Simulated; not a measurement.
# Yb2Cl2O4H4, PBE: a self-consistent calculation at fixed positions

Program: an electronic-structure code (development build), plane waves with its own PAW datasets. The cell is strained, with displaced atoms. It was generated, and needn't be a real material.

## Input

Lengths are in Å, energies in eV and positions fractional. Keys for the starting density, mixing and convergence are left out.

```yaml
crystal:
  lattice:
    - [6.005781, 0.040977, 0.057627]
    - [0.023405, 3.555186, -0.026554]
    - [-1.630326, -0.059021, 6.310577]
  atoms:
    - { symbol: Yb, position: [0.292644, 0.236045, 0.109044] }
    - { symbol: Yb, position: [0.724312, 0.783442, 0.891443] }
    - { symbol: Cl, position: [0.230904, 0.730274, 0.418916] }
    - { symbol: Cl, position: [0.762768, 0.238357, 0.573641] }
    - { symbol: O, position: [0.102588, 0.774104, 0.90311] }
    - { symbol: O, position: [0.888974, 0.24468, 0.095065] }
    - { symbol: H, position: [0.135778, 0.728516, 0.768545] }
    - { symbol: H, position: [0.87427, 0.250131, 0.241522] }
    - { symbol: O, position: [0.540219, 0.758861, 0.152091] }
    - { symbol: O, position: [0.455921, 0.241591, 0.846305] }
    - { symbol: H, position: [0.648707, 0.751475, 0.30729] }
    - { symbol: H, position: [0.3525, 0.246329, 0.688652] }
kpoints:
  mp_grid: { grid: [3, 5, 3], shift: [0.0, 0.0, 0.0] }
magnetization:
  spin_polarized: false
scf:
  occupations: { method: fermi_dirac }
  lower_state_search: "off"
hamiltonian:
  pseudopotentials: { kind: paw }
  xc: pbe
basis:
  ecutwfc: 420
```

## Result

- Free energy: -32093.1371 eV per cell, -2674.4281 eV per atom (its zero depends on the PAW datasets)
- Energy extrapolated to zero smearing: -32092.8480 eV per cell
- Valence electrons: 90
- k-points at the start of the run: 23
- Spin: not polarised

Electrons near each atom are the smooth valence density's integral over a sphere (radii in Å: Yb 1.40, Cl 1.28, O 0.95, H 0.66). The spheres may overlap, only waves up to 11 Å⁻¹ are summed, and the values aren't ionic charges.

| Atom | Electrons |
|---|---|
| Yb 1 | 22.11 |
| Yb 2 | 22.12 |
| Cl 3 | 6.26 |
| Cl 4 | 6.26 |
| O 5 | 5.91 |
| O 6 | 5.88 |
| H 7 | 1.08 |
| H 8 | 1.02 |
| O 9 | 5.83 |
| O 10 | 5.83 |
| H 11 | 0.83 |
| H 12 | 0.83 |

Long-wave Fourier components of the smooth valence density, as its integral over the cell times exp(-iG·r), in electrons:

| h k l | d, Å | Re | Im |
|---|---|---|---|
| 0 0 1 | 6.325 | 38.0 | -0.23 |
| 1 0 0 | 5.829 | -9.67 | 0.56 |
| 1 0 -1 | 4.917 | 15.4 | -0.93 |
| 1 0 1 | 3.850 | -25.2 | 1.58 |
| 0 1 0 | 3.555 | 6.47 | -0.39 |
| 0 0 2 | 3.163 | 9.43 | 0.23 |
| 0 1 -1 | 3.119 | 20.0 | -1.98 |
| 1 0 -2 | 3.111 | 22.8 | -1.46 |
| 0 1 1 | 3.079 | -10.0 | 1.78 |
| 1 1 0 | 3.047 | -22.2 | 4.40 |
| 1 -1 0 | 3.022 | 20.5 | 0.48 |
| 2 0 -1 | 2.929 | -19.7 | 3.36 |
| 2 0 0 | 2.914 | -26.3 | 3.13 |
| 1 1 -1 | 2.908 | -16.7 | 2.08 |

This state isn't known to be the ground state.
